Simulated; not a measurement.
# TeS3Ru3Cl, PBE: a self-consistent calculation at fixed positions

Program: an electronic-structure code (development build), plane waves with its own PAW datasets. The cell is a crystal's, with a point defect. It was generated, and needn't be a real material.

## Input

Lengths are in Å, energies in eV and positions fractional. Keys for the starting density, mixing and convergence are left out.

```yaml
crystal:
  lattice:
    - [3.640938, 2.114137, 3.424153]
    - [-3.645846, 2.093637, 3.441926]
    - [-0.020208, -4.213916, 3.436804]
  atoms:
    - { symbol: Te, position: [0.249293, 0.257172, 0.242371] }
    - { symbol: S, position: [0.564153, 0.560523, 0.571854] }
    - { symbol: Ru, position: [0.750207, 0.213753, 0.757692] }
    - { symbol: Ru, position: [0.773583, 0.768259, 0.195351] }
    - { symbol: Ru, position: [0.209304, 0.754634, 0.771907] }
    - { symbol: S, position: [0.989541, 0.46363, 0.974081] }
    - { symbol: S, position: [0.962632, 0.966259, 0.469015] }
    - { symbol: Cl, position: [0.470996, 0.99541, 0.973406] }
kpoints:
  mp_grid: { grid: [4, 4, 4], shift: [0.0, 0.5, 0.0] }
magnetization:
  spin_polarized: false
scf:
  occupations: { method: fermi_dirac }
  lower_state_search: "off"
hamiltonian:
  pseudopotentials: { kind: paw }
  xc: pbe
basis:
  ecutwfc: 420
```

## Result

- Free energy: -28397.7788 eV per cell, -3549.7223 eV per atom (its zero depends on the PAW datasets)
- Energy extrapolated to zero smearing: -28397.6479 eV per cell
- Valence electrons: 89
- k-points at the start of the run: 32
- Spin: not polarised

Electrons near each atom are the smooth valence density's integral over a sphere (radii in Å: Te 1.40, S 1.32, Ru 1.40, Cl 1.28). The spheres may overlap, only waves up to 11 Å⁻¹ are summed, and the values aren't ionic charges.

| Atom | Electrons |
|---|---|
| Te 1 | 14.27 |
| S 2 | 5.50 |
| Ru 3 | 15.37 |
| Ru 4 | 15.22 |
| Ru 5 | 15.27 |
| S 6 | 5.81 |
| S 7 | 5.61 |
| Cl 8 | 6.66 |

Long-wave Fourier components of the smooth valence density, as its integral over the cell times exp(-iG·r), in electrons:

| h k l | d, Å | Re | Im |
|---|---|---|---|
| 0 0 1 | 5.389 | 8.94 | 3.84 |
| 0 1 0 | 5.382 | 5.59 | 2.50 |
| 1 0 0 | 5.380 | 4.88 | 2.89 |
| 0 1 1 | 4.004 | 0.39 | 1.98 |
| 1 1 0 | 3.990 | -1.69 | 5.89 |
| 1 0 1 | 3.980 | -1.39 | -1.40 |
| 1 0 -1 | 3.655 | 0.88 | 0.69 |
| 1 -1 0 | 3.643 | -0.46 | -0.56 |
| 0 1 -1 | 3.638 | 1.96 | 1.50 |
| 1 1 1 | 3.434 | -13.9 | 40.6 |
| 1 -1 -1 | 3.029 | -9.44 | 37.1 |
| 1 1 -1 | 3.019 | -11.2 | -36.0 |
| 1 -1 1 | 3.008 | -8.00 | -37.8 |
| 0 0 2 | 2.694 | -24.2 | -2.38 |

This state isn't known to be the ground state.
